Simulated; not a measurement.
# Ca2CuO3, PBE +U: a self-consistent calculation at fixed positions

Program: an electronic-structure code (development build), plane waves with its own PAW datasets. The cell is strained, with displaced atoms. It was generated, and needn't be a real material.

## Input

Lengths are in Å, energies in eV and positions fractional. Keys for the starting density, mixing and convergence are left out.

```yaml
crystal:
  lattice:
    - [0.015997, 0.00719, 3.199122]
    - [0.00304, -3.691765, -0.008337]
    - [5.941064, 1.837365, -1.565354]
  atoms:
    - { symbol: Ca, position: [0.702899, 0.132665, 0.306611] }
    - { symbol: Ca, position: [0.366785, 0.860247, 0.669822] }
    - { symbol: Cu, position: [0.009459, 0.486341, 0.01378], spin: 1.0 }
    - { symbol: O, position: [0.891766, 0.277389, 0.662292] }
    - { symbol: O, position: [0.21978, 0.664459, 0.352212] }
    - { symbol: O, position: [0.987539, 0.027016, 0.966257] }
kpoints:
  mp_grid: { grid: [6, 5, 3], shift: [0.0, 0.0, 0.0] }
magnetization:
  spin_polarized: true
scf:
  occupations: { method: gaussian, width: 0.0274 }
hamiltonian:
  pseudopotentials: { kind: paw }
  xc: pbe
  hubbard:
    projectors: all-electron-ortho-atomic
    sites: [{ species: Cu, l: d, u_eff: 5.51 }]
basis:
  ecutwfc: 420
```

## Result

- Free energy: -11963.2444 eV per cell, -1993.8741 eV per atom (its zero depends on the PAW datasets)
- Energy extrapolated to zero smearing: -11963.2444 eV per cell
- Valence electrons: 57
- k-points at the start of the run: 46
- Spin: collinear
- Total spin moment of the cell: about 1.0 μB

Electrons near each atom are the smooth valence density's integral over a sphere (radii in Å: Ca 1.40, Cu 1.40, O 0.95). The spheres may overlap, only waves up to 11 Å⁻¹ are summed, and the values aren't ionic charges. The spin moments are the program's own, from other spheres that don't overlap.

| Atom | Electrons | Spin moment, μB |
|---|---|---|
| Ca 1 | 8.76 | 0.01 |
| Ca 2 | 9.19 | 0.01 |
| Cu 3 | 19.65 | 0.50 |
| O 4 | 5.70 | 0.15 |
| O 5 | 5.75 | 0.11 |
| O 6 | 5.84 | 0.13 |

Eigenvalues of the Hubbard occupation matrices (spin up; spin down):

- Cu 3 3d: 0.97 0.99 0.99 1.00 1.00; 0.52 0.97 0.99 0.99 1.00

Long-wave Fourier components of the smooth valence density, as its integral over the cell times exp(-iG·r), in electrons:

| h k l | d, Å | Re | Im |
|---|---|---|---|
| 0 0 1 | 5.950 | 9.62 | -0.45 |
| 0 1 0 | 3.528 | -5.40 | -2.57 |
| 0 1 -1 | 3.524 | -10.9 | -6.12 |
| 1 0 0 | 3.097 | 18.1 | -0.92 |
| 1 0 -1 | 3.082 | 16.3 | 0.63 |
| 0 0 2 | 2.975 | 7.67 | -1.51 |
| 0 1 1 | 2.705 | -11.3 | 0.39 |
| 0 1 -2 | 2.700 | -11.9 | -2.34 |
| 1 0 1 | 2.502 | 19.0 | 0.83 |
| 1 0 -2 | 2.478 | 17.9 | -1.14 |
| 1 -1 0 | 2.423 | -24.5 | 8.80 |
| 1 1 -1 | 2.412 | -25.6 | 0.82 |
| 1 -1 1 | 2.249 | -1.58 | 2.01 |
| 1 1 0 | 2.242 | -1.71 | -1.91 |

This state isn't known to be the ground state.
